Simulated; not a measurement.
# Hg6Si2O7, r2SCAN: a self-consistent calculation at fixed positions

Program: an electronic-structure code (development build), plane waves with its own PAW datasets. The cell is strained, with displaced atoms. It was generated, and needn't be a real material.

## Input

Lengths are in Å, energies in eV and positions fractional. Keys for the starting density, mixing and convergence are left out.

```yaml
crystal:
  lattice:
    - [5.966776, 3.918744, -0.029275]
    - [5.957099, -3.903928, -0.001801]
    - [2.264648, 0.022709, -5.635148]
  atoms:
    - { symbol: Hg, position: [0.156247, 0.108681, 0.885037] }
    - { symbol: Hg, position: [0.874742, 0.886471, 0.014376] }
    - { symbol: Hg, position: [0.377183, 0.855488, 0.406063] }
    - { symbol: Hg, position: [0.134491, 0.597006, 0.563133] }
    - { symbol: Hg, position: [0.644737, 0.123812, 0.581356] }
    - { symbol: Hg, position: [0.892149, 0.337502, 0.445679] }
    - { symbol: Si, position: [0.645152, 0.675903, 0.871367] }
    - { symbol: Si, position: [0.333209, 0.333413, 0.10896] }
    - { symbol: O, position: [0.278866, 0.298917, 0.914221] }
    - { symbol: O, position: [0.731259, 0.727419, 0.119647] }
    - { symbol: O, position: [0.499366, 0.12162, 0.279895] }
    - { symbol: O, position: [0.870819, 0.508587, 0.736775] }
    - { symbol: O, position: [0.498906, 0.850939, 0.731451] }
    - { symbol: O, position: [0.124665, 0.479069, 0.288677] }
    - { symbol: O, position: [0.472036, 0.510178, 0.963801] }
kpoints:
  mp_grid: { grid: [3, 3, 3], shift: [0.5, 0.5, 0.5] }
magnetization:
  spin_polarized: false
scf:
  occupations: { method: methfessel_paxton, width: 0.25 }
  lower_state_search: "off"
hamiltonian:
  pseudopotentials: { kind: paw }
  xc: r2scan
basis:
  ecutwfc: 500
```

## Result

- Free energy: -88220.3964 eV per cell, -5881.3598 eV per atom (its zero depends on the PAW datasets)
- Energy extrapolated to zero smearing: -88220.3964 eV per cell
- Valence electrons: 170
- k-points at the start of the run: 14
- Spin: not polarised

Electrons near each atom are the smooth valence density's integral over a sphere (radii in Å: Hg 1.40, Si 1.40, O 0.95). The spheres may overlap, only waves up to 11 Å⁻¹ are summed, and the values aren't ionic charges.

| Atom | Electrons |
|---|---|
| Hg 1 | 18.72 |
| Hg 2 | 19.34 |
| Hg 3 | 18.52 |
| Hg 4 | 18.67 |
| Hg 5 | 18.54 |
| Hg 6 | 18.62 |
| Si 7 | 5.81 |
| Si 8 | 6.71 |
| O 9 | 6.02 |
| O 10 | 5.96 |
| O 11 | 5.70 |
| O 12 | 5.77 |
| O 13 | 5.90 |
| O 14 | 5.81 |
| O 15 | 5.76 |

Long-wave Fourier components of the smooth valence density, as the integral over the cell of the density times exp(-iG·r), in electrons:

| h k l | d, Å | Re | Im |
|---|---|---|---|
| 0 1 0 | 6.386 | 12.2 | -2.17 |
| 1 0 0 | 6.384 | 10.5 | -3.92 |
| 0 0 1 | 5.629 | -16.6 | 10.4 |
| 1 1 0 | 5.526 | -18.6 | 0.64 |
| 1 1 1 | 4.989 | -6.41 | 5.74 |
| 1 0 1 | 4.783 | 8.98 | 4.84 |
| 0 1 1 | 4.749 | 22.3 | 9.20 |
| 1 -1 0 | 3.911 | -24.0 | 11.9 |
| 0 1 -1 | 3.840 | 7.49 | 3.63 |
| 1 0 -1 | 3.821 | 4.19 | -4.61 |
| 2 1 1 | 3.428 | -12.5 | -5.40 |
| 1 2 1 | 3.416 | -11.5 | 2.96 |
| 1 1 -1 | 3.363 | -2.79 | 3.21 |
| 1 2 0 | 3.333 | -2.19 | -4.25 |

This state isn't known to be the ground state.
